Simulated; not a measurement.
# PrO3Ba, r2SCAN +U with spin-orbit coupling: a self-consistent calculation at fixed positions

Program: an electronic-structure code (development build), plane waves with its own PAW datasets. The cell is a known structure type with other elements put in, at an estimated volume. It was generated, and needn't be a real material.

## Input

Lengths are in Å, energies in eV and positions fractional. Keys for the starting density, mixing and convergence are left out.

```yaml
crystal:
  lattice:
    - [4.56615767, 0.0, 0.0]
    - [0.0, 4.56615767, 0.0]
    - [0.0, 0.0, 4.56615767]
  atoms:
    - { symbol: Pr, position: [0.0, 0.0, 0.0] }
    - { symbol: O, position: [0.5, 0.0, 0.0] }
    - { symbol: O, position: [0.0, 0.5, 0.0] }
    - { symbol: O, position: [0.0, 0.0, 0.5] }
    - { symbol: Ba, position: [0.5, 0.5, 0.5] }
kpoints:
  mp_grid: { grid: [4, 4, 4], shift: [0.5, 0.5, 0.5] }
magnetization:
  noncollinear: true
  spin_orbit: true
scf:
  occupations: { method: fermi_dirac }
hamiltonian:
  pseudopotentials: { kind: paw_fr }
  xc: r2scan
  hubbard:
    projectors: all-electron-ortho-atomic
    sites: [{ species: Pr, l: f, u_eff: 2.37 }]
    double_counting: amf
basis:
  ecutwfc: 500
```

## Result

- Free energy: -14598.0727 eV per cell, -2919.6145 eV per atom (its zero depends on the PAW datasets)
- Energy extrapolated to zero smearing: -14598.0035 eV per cell
- Valence electrons: 41
- k-points at the start of the run: 4
- Spin: spinor wavefunctions, with every site's spin moment under 0.01 μB

Electrons near each atom are the smooth valence density's integral over a sphere (radii in Å: Pr 1.40, O 0.95, Ba 1.40). The spheres may overlap, only waves up to 11 Å⁻¹ are summed, and the values aren't ionic charges.

| Atom | Electrons |
|---|---|
| Pr 1 | 10.52 |
| O 2 | 5.63 |
| O 3 | 5.63 |
| O 4 | 5.63 |
| Ba 5 | 7.26 |

Eigenvalues of the Hubbard occupation matrices (spin and orbital together):

- Pr 1 4f: 0.04 0.04 0.05 0.05 0.05 0.05 0.13 0.13 0.16 0.16 0.16 0.16 0.50 0.50

Long-wave Fourier components of the smooth valence density, as the integral over the cell of the density times exp(-iG·r), in electrons:

| h k l | d, Å | Re | Im |
|---|---|---|---|
| 0 0 1 | 4.566 | 8.17 | 0.00 |
| 0 1 0 | 4.566 | 8.17 | 0.00 |
| 1 0 0 | 4.566 | 8.17 | 0.00 |
| 0 1 1 | 3.229 | 5.16 | 0.00 |
| 0 1 -1 | 3.229 | 5.16 | 0.00 |
| 1 0 1 | 3.229 | 5.16 | 0.00 |
| 1 0 -1 | 3.229 | 5.16 | 0.00 |
| 1 1 0 | 3.229 | 5.16 | 0.00 |
| 1 -1 0 | 3.229 | 5.16 | 0.00 |
| 1 1 1 | 2.636 | -10.5 | 0.00 |
| 1 1 -1 | 2.636 | -10.5 | 0.00 |
| 1 -1 1 | 2.636 | -10.5 | 0.00 |
| 1 -1 -1 | 2.636 | -10.5 | 0.00 |
| 0 0 2 | 2.283 | 15.8 | 0.00 |

A later search on this cell and these settings reached a state 224 meV per atom lower, so the state above isn't the ground state. An open f shell has many self-consistent states, and a run often ends in a higher one.
